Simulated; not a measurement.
# Cu4NiMg, HSE06: a self-consistent calculation at fixed positions

Program: an electronic-structure code (development build), plane waves with its own PAW datasets. The cell is a known structure type with other elements put in, at an estimated volume. It was generated, and needn't be a real material.

## Input

Lengths are in Å, energies in eV and positions fractional. Keys for the starting density, mixing and convergence are left out.

```yaml
crystal:
  lattice:
    - [0.0, 3.321053, 3.321053]
    - [3.321053, 0.0, 3.321053]
    - [3.321053, 3.321053, 0.0]
  atoms:
    - { symbol: Cu, position: [0.625, 0.625, 0.625], spin: 1.0 }
    - { symbol: Cu, position: [0.125, 0.625, 0.625], spin: 1.0 }
    - { symbol: Cu, position: [0.625, 0.625, 0.125], spin: 1.0 }
    - { symbol: Cu, position: [0.625, 0.125, 0.625], spin: 1.0 }
    - { symbol: Ni, position: [0.0, 0.0, 0.0], spin: 2.0 }
    - { symbol: Mg, position: [0.25, 0.25, 0.25] }
kpoints:
  mp_grid: { grid: [3, 3, 3], shift: [0, 0, 0] }
magnetization:
  spin_polarized: true
scf:
  occupations: { method: gaussian, width: 0.1449 }
hamiltonian:
  pseudopotentials: { kind: paw }
  xc: hse06
basis:
  ecutwfc: 420
```

## Result

The hybrid ran on the mesh above. Its free energy and density were then corrected to a 5×5×5 mesh, by adding the change that a PBE run showed between the two meshes.

- Free energy: -34257.9971 eV per cell, -5709.6662 eV per atom (its zero depends on the PAW datasets)
- Valence electrons: 104
- k-points at the start of the run: 4
- Spin: collinear, with every site's spin moment under 0.01 μB

Electrons near each atom are the smooth valence density's integral over a sphere (radii in Å: Cu 1.40, Ni 1.38, Mg 1.40). The spheres may overlap, only waves up to 11 Å⁻¹ are summed, and the values aren't ionic charges.

| Atom | Electrons |
|---|---|
| Cu 1 | 18.91 |
| Cu 2 | 18.91 |
| Cu 3 | 18.91 |
| Cu 4 | 18.91 |
| Ni 5 | 17.46 |
| Mg 6 | 9.05 |

Long-wave Fourier components of the smooth valence density, as its integral over the cell times exp(-iG·r), in electrons:

| h k l | d, Å | Re | Im |
|---|---|---|---|
| 0 1 0 | 3.835 | -7.55 | 14.8 |
| 1 0 0 | 3.835 | -7.55 | 14.8 |
| 1 1 1 | 3.835 | -7.55 | -14.8 |
| 0 0 1 | 3.835 | -7.55 | 14.8 |
| 0 1 1 | 3.321 | 6.94 | 0.00 |
| 1 0 1 | 3.321 | 6.94 | 0.00 |
| 1 1 0 | 3.321 | 6.94 | 0.00 |
| 1 1 2 | 2.348 | 18.2 | 0.00 |
| 1 2 1 | 2.348 | 18.2 | 0.00 |
| 1 -1 0 | 2.348 | 18.2 | 0.00 |
| 2 1 1 | 2.348 | 18.2 | 0.00 |
| 0 1 -1 | 2.348 | 18.2 | 0.00 |
| 1 0 -1 | 2.348 | 18.2 | 0.00 |
| 1 2 2 | 2.003 | 26.7 | -21.9 |

This state isn't known to be the ground state.
